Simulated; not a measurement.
# Pb4S4Br4Cu4, PBE: a self-consistent calculation at fixed positions

Program: an electronic-structure code (development build), plane waves with its own PAW datasets. The cell is a known structure type with other elements put in, then strained and with its atoms displaced. It was generated, and needn't be a real material.

## Input

Lengths are in Å, energies in eV and positions fractional. Keys for the starting density, mixing and convergence are left out.

```yaml
crystal:
  lattice:
    - [10.300643, 0.040311, -0.039571]
    - [0.036105, 9.292886, -0.140238]
    - [-0.016424, -0.064986, 4.242903]
  atoms:
    - { symbol: Pb, position: [0.252956, 0.721129, 0.50284] }
    - { symbol: Pb, position: [0.751858, 0.280934, 0.505919] }
    - { symbol: S, position: [0.00747, 0.723262, 0.500467] }
    - { symbol: S, position: [0.992907, 0.268766, 0.49798] }
    - { symbol: S, position: [0.503575, 0.273356, 0.516818] }
    - { symbol: S, position: [0.496892, 0.725788, 0.495114] }
    - { symbol: Pb, position: [0.50426, 0.505203, 0.49383] }
    - { symbol: Pb, position: [0.995722, 0.496953, 0.514918] }
    - { symbol: Br, position: [0.254222, 0.051412, 0.994769] }
    - { symbol: Br, position: [0.747992, 0.949744, 0.945912] }
    - { symbol: Br, position: [0.248045, 0.474721, 0.998463] }
    - { symbol: Br, position: [0.74748, 0.520728, 0.006278] }
    - { symbol: Cu, position: [0.085492, 0.302471, 0.978477] }
    - { symbol: Cu, position: [0.920203, 0.701778, 0.004662] }
    - { symbol: Cu, position: [0.58366, 0.692667, 0.012621] }
    - { symbol: Cu, position: [0.412621, 0.305055, 0.013459] }
kpoints:
  mp_grid: { grid: [2, 2, 4], shift: [0.0, 0.0, 0.5] }
magnetization:
  spin_polarized: false
scf:
  occupations: { method: cold, width: 0.0717 }
  lower_state_search: "off"
hamiltonian:
  pseudopotentials: { kind: paw }
  xc: pbe
basis:
  ecutwfc: 420
```

## Result

- Free energy: -88856.7642 eV per cell, -5553.5478 eV per atom (its zero depends on the PAW datasets)
- Energy extrapolated to zero smearing: -88856.7615 eV per cell
- Valence electrons: 184
- k-points at the start of the run: 8
- Spin: not polarised

Electrons near each atom are the smooth valence density's integral over a sphere (radii in Å: Pb 1.40, S 1.32, Br 1.40, Cu 1.40). The spheres may overlap, only waves up to 11 Å⁻¹ are summed, and the values aren't ionic charges.

| Atom | Electrons |
|---|---|
| Pb 1 | 12.07 |
| Pb 2 | 12.08 |
| S 3 | 5.75 |
| S 4 | 5.75 |
| S 5 | 5.65 |
| S 6 | 5.85 |
| Pb 7 | 12.70 |
| Pb 8 | 12.66 |
| Br 9 | 5.97 |
| Br 10 | 5.98 |
| Br 11 | 6.25 |
| Br 12 | 6.22 |
| Cu 13 | 18.59 |
| Cu 14 | 18.52 |
| Cu 15 | 18.64 |
| Cu 16 | 18.60 |

Long-wave Fourier components of the smooth valence density, as its integral over the cell times exp(-iG·r), in electrons:

| h k l | d, Å | Re | Im |
|---|---|---|---|
| 1 0 0 | 10.300 | -0.04 | -0.24 |
| 0 1 0 | 9.289 | -58.0 | -0.01 |
| 1 1 0 | 6.925 | -14.3 | -1.10 |
| 1 -1 0 | 6.872 | 16.0 | 0.28 |
| 2 0 0 | 5.150 | 30.7 | 0.23 |
| 0 2 0 | 4.645 | -50.0 | 0.09 |
| 2 1 0 | 4.519 | -29.0 | 2.78 |
| 2 -1 0 | 4.490 | -30.2 | -0.97 |
| 1 2 0 | 4.246 | 8.49 | 3.04 |
| 0 0 1 | 4.241 | 27.9 | 1.91 |
| 1 -2 0 | 4.222 | -11.7 | -0.41 |
| 1 0 -1 | 3.932 | 0.14 | -6.15 |
| 1 0 1 | 3.912 | 0.16 | 3.15 |
| 0 1 -1 | 3.903 | 0.22 | -1.44 |

This state isn't known to be the ground state.
